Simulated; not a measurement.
# PtH2Br6, PBE with spin-orbit coupling: a self-consistent calculation at fixed positions

Program: an electronic-structure code (development build), plane waves with its own PAW datasets. The cell is a known structure type with other elements put in, then strained and with its atoms displaced. It was generated, and needn't be a real material.

## Input

Lengths are in Å, energies in eV and positions fractional. Keys for the starting density, mixing and convergence are left out.

```yaml
crystal:
  lattice:
    - [0.027137, 4.840404, 4.744514]
    - [4.766871, 0.07429, 4.697361]
    - [4.854062, 4.880443, -0.012902]
  atoms:
    - { symbol: Pt, position: [0.973906, 0.985224, 0.036719] }
    - { symbol: H, position: [0.238394, 0.23953, 0.259339] }
    - { symbol: H, position: [0.769496, 0.776384, 0.715417] }
    - { symbol: Br, position: [0.7807, 0.249021, 0.276169] }
    - { symbol: Br, position: [0.258762, 0.720514, 0.245351] }
    - { symbol: Br, position: [0.255523, 0.719613, 0.765026] }
    - { symbol: Br, position: [0.764186, 0.213654, 0.765714] }
    - { symbol: Br, position: [0.245352, 0.247478, 0.782762] }
    - { symbol: Br, position: [0.738831, 0.737674, 0.265451] }
kpoints:
  mp_grid: { grid: [3, 4, 3], shift: [0.0, 0.0, 0.0] }
magnetization:
  noncollinear: true
  spin_orbit: true
scf:
  occupations: { method: fermi_dirac }
hamiltonian:
  pseudopotentials: { kind: paw_fr }
  xc: pbe
basis:
  ecutwfc: 420
```

## Result

- Free energy: -29284.6799 eV per cell, -3253.8533 eV per atom (its zero depends on the PAW datasets)
- Energy extrapolated to zero smearing: -29284.5207 eV per cell
- Valence electrons: 62
- k-points at the start of the run: 19
- Spin: spinor wavefunctions, with every site's spin moment under 0.01 μB

Electrons near each atom are the smooth valence density's integral over a sphere (radii in Å: Pt 1.40, H 0.66, Br 1.40). The spheres may overlap, only waves up to 11 Å⁻¹ are summed, and the values aren't ionic charges.

| Atom | Electrons |
|---|---|
| Pt 1 | 17.25 |
| H 2 | 0.38 |
| H 3 | 0.39 |
| Br 4 | 6.01 |
| Br 5 | 6.05 |
| Br 6 | 5.94 |
| Br 7 | 6.11 |
| Br 8 | 5.98 |
| Br 9 | 6.17 |

Long-wave Fourier components of the smooth valence density, as its integral over the cell times exp(-iG·r), in electrons:

| h k l | d, Å | Re | Im |
|---|---|---|---|
| 0 0 1 | 5.575 | 15.5 | -3.52 |
| 1 1 1 | 5.554 | 12.4 | 0.82 |
| 1 0 0 | 5.515 | 16.0 | 2.28 |
| 0 1 0 | 5.442 | 14.2 | 1.34 |
| 1 0 1 | 4.822 | 22.1 | -3.32 |
| 0 1 1 | 4.796 | 22.2 | -1.08 |
| 1 1 0 | 4.727 | 21.6 | 3.97 |
| 1 1 2 | 3.442 | 6.02 | -2.32 |
| 2 1 1 | 3.388 | 5.31 | 0.43 |
| 1 0 -1 | 3.388 | 5.17 | 2.72 |
| 0 1 -1 | 3.363 | 5.47 | 2.12 |
| 1 -1 0 | 3.361 | 6.39 | 4.22 |
| 1 2 1 | 3.345 | 5.86 | 3.69 |
| 2 1 2 | 2.923 | 7.32 | 0.29 |

A later search on this cell and these settings reached a state 105 meV per atom lower, so the state above isn't the ground state.
